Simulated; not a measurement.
# Sm2Te6, PBE: a self-consistent calculation at fixed positions

Program: an electronic-structure code (development build), plane waves with its own PAW datasets. The cell is strained, with displaced atoms. It was generated, and needn't be a real material.

## Input

Lengths are in Å, energies in eV and positions fractional. Keys for the starting density, mixing and convergence are left out.

```yaml
crystal:
  lattice:
    - [4.393327, 0.000124, 0.000127]
    - [2.196296, -13.011299, -0.000295]
    - [-0.000128, -0.000122, -4.406216]
  atoms:
    - { symbol: Sm, position: [0.169193, 0.663172, 0.751682], spin: 5.0 }
    - { symbol: Sm, position: [0.827959, 0.337795, 0.252421], spin: -5.0 }
    - { symbol: Te, position: [0.288613, 0.409665, 0.750159] }
    - { symbol: Te, position: [0.6995, 0.589915, 0.252061] }
    - { symbol: Te, position: [0.421332, 0.138819, 0.242285] }
    - { symbol: Te, position: [0.56682, 0.857269, 0.754393] }
    - { symbol: Te, position: [0.075991, 0.858363, 0.252815] }
    - { symbol: Te, position: [0.928857, 0.144063, 0.771539] }
kpoints:
  mp_grid: { grid: [4, 2, 4], shift: [0.0, 0.5, 0.5] }
magnetization:
  spin_polarized: true
scf:
  occupations: { method: fermi_dirac }
hamiltonian:
  pseudopotentials: { kind: paw }
  xc: pbe
basis:
  ecutwfc: 420
```

## Result

- Free energy: -58375.8975 eV per cell, -7296.9872 eV per atom (its zero depends on the PAW datasets)
- Energy extrapolated to zero smearing: -58375.6358 eV per cell
- Valence electrons: 128
- k-points at the start of the run: 16
- Spin: collinear
- Total spin moment of the cell: about 0.0 μB

Electrons near each atom are the smooth valence density's integral over a sphere (radii in Å: Sm 1.40, Te 1.40). The spheres may overlap, only waves up to 11 Å⁻¹ are summed, and the values aren't ionic charges. The spin moments are the program's own, from other spheres that don't overlap.

| Atom | Electrons | Spin moment, μB |
|---|---|---|
| Sm 1 | 13.67 | 5.50 |
| Sm 2 | 13.67 | -5.50 |
| Te 3 | 14.15 | 0.08 |
| Te 4 | 14.15 | -0.08 |
| Te 5 | 14.00 | 0.03 |
| Te 6 | 14.01 | -0.03 |
| Te 7 | 14.01 | -0.03 |
| Te 8 | 14.02 | 0.03 |

Long-wave Fourier components of the smooth valence density, as its integral over the cell times exp(-iG·r), in electrons:

| h k l | d, Å | Re | Im |
|---|---|---|---|
| 0 1 0 | 13.011 | -3.27 | 0.11 |
| 0 2 0 | 6.506 | -12.2 | 0.07 |
| 0 0 1 | 4.406 | 2.14 | -0.09 |
| 0 3 0 | 4.337 | -16.7 | -0.48 |
| 1 0 0 | 4.332 | 4.18 | -1.28 |
| 1 1 0 | 4.332 | 4.51 | -1.78 |
| 0 1 1 | 4.173 | -4.62 | -1.79 |
| 0 1 -1 | 4.173 | 7.74 | -1.09 |
| 1 -1 0 | 3.919 | -4.68 | 0.20 |
| 1 2 0 | 3.919 | -4.66 | 0.12 |
| 0 2 1 | 3.648 | -2.37 | -2.91 |
| 0 2 -1 | 3.648 | 1.36 | -0.94 |
| 1 -2 0 | 3.357 | -10.1 | -0.39 |
| 1 3 0 | 3.357 | -10.6 | 0.52 |

This state isn't known to be the ground state. An open f shell has many self-consistent states, and a run often ends in a higher one.
